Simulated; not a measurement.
# Pr2Co2SiC, PBE: a self-consistent calculation at fixed positions

Program: an electronic-structure code (development build), plane waves with its own PAW datasets. The cell matches entry 4338730 of the Crystallography Open Database, at 1.024 times its volume per atom.

## Input

Lengths are in Å, energies in eV and positions fractional. Keys for the starting density, mixing and convergence are left out.

```yaml
crystal:
  lattice:
    - [-2.017307, 3.077493, 4.530335]
    - [4.034614, 0.0, 0.0]
    - [2.017307, 3.077493, -4.530335]
  atoms:
    - { symbol: Pr, position: [0.30991, 0.80991, 0.69009] }
    - { symbol: Pr, position: [0.69009, 0.19009, 0.30991] }
    - { symbol: Co, position: [0.7956, 0.5, 0.7956] }
    - { symbol: Co, position: [0.2044, 0.5, 0.2044] }
    - { symbol: Si, position: [0.0, 0.0, 0.0] }
    - { symbol: C, position: [0.5, 0.5, 0.5] }
kpoints:
  mp_grid: { grid: [4, 5, 4], shift: [0.5, 0.0, 0.5] }
magnetization:
  spin_polarized: false
scf:
  occupations: { method: fermi_dirac }
  lower_state_search: "off"
hamiltonian:
  pseudopotentials: { kind: paw }
  xc: pbe
basis:
  ecutwfc: 420
```

## Result

- Free energy: -25009.8511 eV per cell, -4168.3085 eV per atom (its zero depends on the PAW datasets)
- Energy extrapolated to zero smearing: -25009.3651 eV per cell
- Valence electrons: 68
- k-points at the start of the run: 26
- Spin: not polarised

Electrons near each atom are the smooth valence density's integral over a sphere (radii in Å: Pr 1.40, Co 1.39, Si 1.40, C 1.06). The spheres may overlap, only waves up to 11 Å⁻¹ are summed, and the values aren't ionic charges.

| Atom | Electrons |
|---|---|
| Pr 1 | 10.40 |
| Pr 2 | 10.40 |
| Co 3 | 17.15 |
| Co 4 | 17.15 |
| Si 5 | 3.41 |
| C 6 | 3.88 |

Long-wave Fourier components of the smooth valence density, as its integral over the cell times exp(-iG·r), in electrons:

| h k l | d, Å | Re | Im |
|---|---|---|---|
| 0 0 1 | 5.091 | 0.97 | 0.00 |
| 1 0 0 | 5.091 | 0.97 | 0.00 |
| 1 0 -1 | 4.530 | 22.6 | 0.00 |
| 0 1 0 | 3.686 | -23.5 | 0.00 |
| 1 -1 -1 | 3.686 | -23.5 | 0.00 |
| 0 1 1 | 3.374 | -16.5 | 0.00 |
| 1 -1 0 | 3.374 | -16.5 | 0.00 |
| 1 0 1 | 3.078 | -6.28 | 0.00 |
| 1 0 -2 | 2.711 | 14.0 | 0.00 |
| 2 0 -1 | 2.711 | 14.0 | 0.00 |
| 1 -1 -2 | 2.706 | 3.08 | 0.00 |
| 0 1 -1 | 2.706 | 3.08 | 0.00 |
| 1 1 0 | 2.706 | 3.08 | 0.00 |
| 2 -1 -1 | 2.706 | 3.08 | 0.00 |

This state isn't known to be the ground state.
